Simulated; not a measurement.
# Sb2Pt2Zn2, a composed functional: a self-consistent calculation at fixed positions

Program: an electronic-structure code (development build), plane waves with its own PAW datasets. The cell is a known structure type with other elements put in, at an estimated volume, with no exact symmetry. It was generated, and needn't be a real material.

## Input

Lengths are in Å, energies in eV and positions fractional. Keys for the starting density, mixing and convergence are left out.

```yaml
crystal:
  lattice:
    - [4.71184096, 0.00507435, -0.03523874]
    - [-2.35152602, 4.14068008, 0.04598221]
    - [-0.04540061, 0.04219368, 6.13319303]
  atoms:
    - { symbol: Sb, position: [0.319784, 0.65944, 0.74723] }
    - { symbol: Sb, position: [0.661703, 0.329921, 0.248005] }
    - { symbol: Pt, position: [0.342981, 0.685848, 0.260643] }
    - { symbol: Pt, position: [0.675195, 0.348049, 0.755311] }
    - { symbol: Zn, position: [0.977811, 0.989592, 0.99282] }
    - { symbol: Zn, position: [0.998888, 0.991406, 0.495547] }
kpoints:
  mp_grid: { grid: [5, 4, 3], shift: [0.5, 0.0, 0.0] }
magnetization:
  spin_polarized: false
scf:
  occupations: { method: fermi_dirac }
  lower_state_search: "off"
hamiltonian:
  pseudopotentials: { kind: paw }
  xc: { exchange: pbe, correlation: lda }
basis:
  ecutwfc: 420
```

## Result

- Free energy: -45018.1651 eV per cell, -7503.0275 eV per atom (its zero depends on the PAW datasets)
- Energy extrapolated to zero smearing: -45018.1117 eV per cell
- Valence electrons: 90
- k-points at the start of the run: 31
- Spin: not polarised

Electrons near each atom are the smooth valence density's integral over a sphere (radii in Å: Sb 1.40, Pt 1.40, Zn 1.40). The spheres may overlap, only waves up to 11 Å⁻¹ are summed, and the values aren't ionic charges.

| Atom | Electrons |
|---|---|
| Sb 1 | 13.15 |
| Sb 2 | 13.14 |
| Pt 3 | 17.01 |
| Pt 4 | 17.02 |
| Zn 5 | 11.02 |
| Zn 6 | 11.03 |

Long-wave Fourier components of the smooth valence density, as its integral over the cell times exp(-iG·r), in electrons:

| h k l | d, Å | Re | Im |
|---|---|---|---|
| 0 0 1 | 6.132 | -0.60 | 0.21 |
| 0 1 0 | 4.143 | -5.11 | 2.22 |
| 1 0 0 | 4.100 | -4.82 | 1.61 |
| 1 -1 0 | 4.092 | -5.74 | -0.71 |
| 0 1 1 | 3.455 | 4.42 | -3.95 |
| 1 -1 -1 | 3.435 | -3.82 | -0.97 |
| 1 0 -1 | 3.418 | 4.07 | 0.14 |
| 0 1 -1 | 3.411 | -4.16 | 1.45 |
| 1 0 1 | 3.398 | -3.68 | 4.83 |
| 1 -1 1 | 3.373 | 4.28 | 0.56 |
| 0 0 2 | 3.066 | -23.2 | 2.96 |
| 0 1 2 | 2.481 | 30.5 | 0.80 |
| 1 -1 -2 | 2.477 | 32.0 | 0.49 |
| 1 0 -2 | 2.463 | 30.3 | 0.55 |

This state isn't known to be the ground state.
